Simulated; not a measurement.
# In2Y2Au2, r2SCAN: a self-consistent calculation at fixed positions

Program: an electronic-structure code (development build), plane waves with its own PAW datasets. The cell is a known structure type with other elements put in, then strained and with its atoms displaced. It was generated, and needn't be a real material.

## Input

Lengths are in Å, energies in eV and positions fractional. Keys for the starting density, mixing and convergence are left out.

```yaml
crystal:
  lattice:
    - [2.228684, 4.154868, -0.012004]
    - [-2.375246, 4.239485, -0.092689]
    - [0.128326, -0.096135, 7.406012]
  atoms:
    - { symbol: In, position: [0.630076, 0.755162, 0.487128] }
    - { symbol: In, position: [0.277448, 0.398403, 0.973531] }
    - { symbol: "Y", position: [0.0282, 0.011936, 0.266568] }
    - { symbol: "Y", position: [0.95819, 0.014734, 0.745552] }
    - { symbol: Au, position: [0.69555, 0.652765, 0.062398] }
    - { symbol: Au, position: [0.311823, 0.3137, 0.558954] }
kpoints:
  mp_grid: { grid: [5, 5, 3], shift: [0.0, 0.0, 0.0] }
magnetization:
  spin_polarized: false
scf:
  occupations: { method: fermi_dirac, width: 0.0905 }
  lower_state_search: "off"
hamiltonian:
  pseudopotentials: { kind: paw }
  xc: r2scan
basis:
  ecutwfc: 500
```

## Result

- Free energy: -45273.0043 eV per cell, -7545.5007 eV per atom (its zero depends on the PAW datasets)
- Energy extrapolated to zero smearing: -45272.9490 eV per cell
- Valence electrons: 86
- k-points at the start of the run: 38
- Spin: not polarised

Electrons near each atom are the smooth valence density's integral over a sphere (radii in Å: In 1.40, Y 1.40, Au 1.40). The spheres may overlap, only waves up to 11 Å⁻¹ are summed, and the values aren't ionic charges.

| Atom | Electrons |
|---|---|
| In 1 | 11.84 |
| In 2 | 11.70 |
| Y 3 | 8.77 |
| Y 4 | 8.80 |
| Au 5 | 18.00 |
| Au 6 | 18.10 |

Long-wave Fourier components of the smooth valence density, as its integral over the cell times exp(-iG·r), in electrons:

| h k l | d, Å | Re | Im |
|---|---|---|---|
| 0 0 1 | 7.401 | -1.51 | 0.69 |
| 1 1 0 | 4.194 | -16.6 | 0.10 |
| 0 1 0 | 4.094 | -7.45 | 1.19 |
| 1 0 0 | 3.975 | -4.97 | -1.57 |
| 0 0 2 | 3.700 | 24.4 | -13.7 |
| 1 1 -1 | 3.688 | 15.9 | -5.14 |
| 0 1 -1 | 3.649 | -20.9 | 8.18 |
| 1 1 1 | 3.611 | -8.62 | -5.93 |
| 1 0 1 | 3.528 | 12.7 | 8.57 |
| 0 1 1 | 3.520 | 0.15 | 7.82 |
| 1 0 -1 | 3.476 | -4.26 | 8.42 |
| 1 1 -2 | 2.809 | -25.7 | -7.38 |
| 0 1 -2 | 2.805 | -21.9 | -3.47 |
| 1 1 2 | 2.742 | -29.1 | 9.40 |

This state isn't known to be the ground state.
